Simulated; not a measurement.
# Tl2Ni4S4, r2SCAN: a self-consistent calculation at fixed positions

Program: an electronic-structure code (development build), plane waves with its own PAW datasets. The cell is a crystal's, with a point defect. It was generated, and needn't be a real material.

## Input

Lengths are in Å, energies in eV and positions fractional. Keys for the starting density, mixing and convergence are left out.

```yaml
crystal:
  lattice:
    - [0.253239, 7.378508, -0.273905]
    - [3.8431, 0.126619, 0.008385]
    - [1.97074, 2.138538, -6.358455]
  atoms:
    - { symbol: Tl, position: [0.394002, 0.220704, 0.500632] }
    - { symbol: Ni, position: [0.873966, 0.318214, 0.49961] }
    - { symbol: Ni, position: [0.134859, 0.745498, 0.50062] }
    - { symbol: Ni, position: [0.64416, 0.753973, 0.496726] }
    - { symbol: S, position: [0.206657, 0.336961, 0.273944] }
    - { symbol: S, position: [0.680426, 0.364082, 0.283337] }
    - { symbol: S, position: [0.318379, 0.598682, 0.73409] }
    - { symbol: S, position: [0.811934, 0.65254, 0.717147] }
    - { symbol: Tl, position: [0.004463, 0.972044, 0.005039] }
    - { symbol: Ni, position: [0.505627, 0.052463, 0.998136] }
kpoints:
  mp_grid: { grid: [3, 5, 3], shift: [0.5, 0.0, 0.0] }
magnetization:
  spin_polarized: false
scf:
  occupations: { method: gaussian, width: 0.1201 }
  lower_state_search: "off"
hamiltonian:
  pseudopotentials: { kind: paw }
  xc: r2scan
basis:
  ecutwfc: 500
```

## Result

- Free energy: -49917.2354 eV per cell, -4991.7235 eV per atom (its zero depends on the PAW datasets)
- Energy extrapolated to zero smearing: -49917.1975 eV per cell
- Valence electrons: 122
- k-points at the start of the run: 23
- Spin: not polarised

Electrons near each atom are the smooth valence density's integral over a sphere (radii in Å: Tl 1.40, Ni 1.38, S 1.32). The spheres may overlap, only waves up to 11 Å⁻¹ are summed, and the values aren't ionic charges.

| Atom | Electrons |
|---|---|
| Tl 1 | 12.00 |
| Ni 2 | 17.78 |
| Ni 3 | 17.77 |
| Ni 4 | 18.03 |
| S 5 | 5.44 |
| S 6 | 5.71 |
| S 7 | 5.52 |
| S 8 | 5.43 |
| Tl 9 | 11.20 |
| Ni 10 | 16.88 |

Long-wave Fourier components of the smooth valence density, as its integral over the cell times exp(-iG·r), in electrons:

| h k l | d, Å | Re | Im |
|---|---|---|---|
| 1 0 0 | 6.919 | -2.80 | 5.83 |
| 0 0 1 | 6.281 | -36.7 | -0.40 |
| 1 0 1 | 5.739 | -9.77 | -6.06 |
| 1 0 -1 | 4.013 | -10.8 | -6.35 |
| 0 1 0 | 3.678 | 8.53 | 3.95 |
| 0 1 1 | 3.661 | 18.3 | -12.0 |
| 2 0 1 | 3.600 | 18.6 | 5.31 |
| 1 1 1 | 3.479 | -4.80 | 13.1 |
| 2 0 0 | 3.459 | 9.49 | -7.26 |
| 1 0 2 | 3.324 | -1.68 | 5.08 |
| 1 -1 0 | 3.300 | -14.0 | -7.73 |
| 1 1 0 | 3.197 | -7.56 | -0.16 |
| 0 0 2 | 3.141 | 59.6 | 0.61 |
| 1 -1 -1 | 3.037 | 3.77 | -2.96 |

This state isn't known to be the ground state.
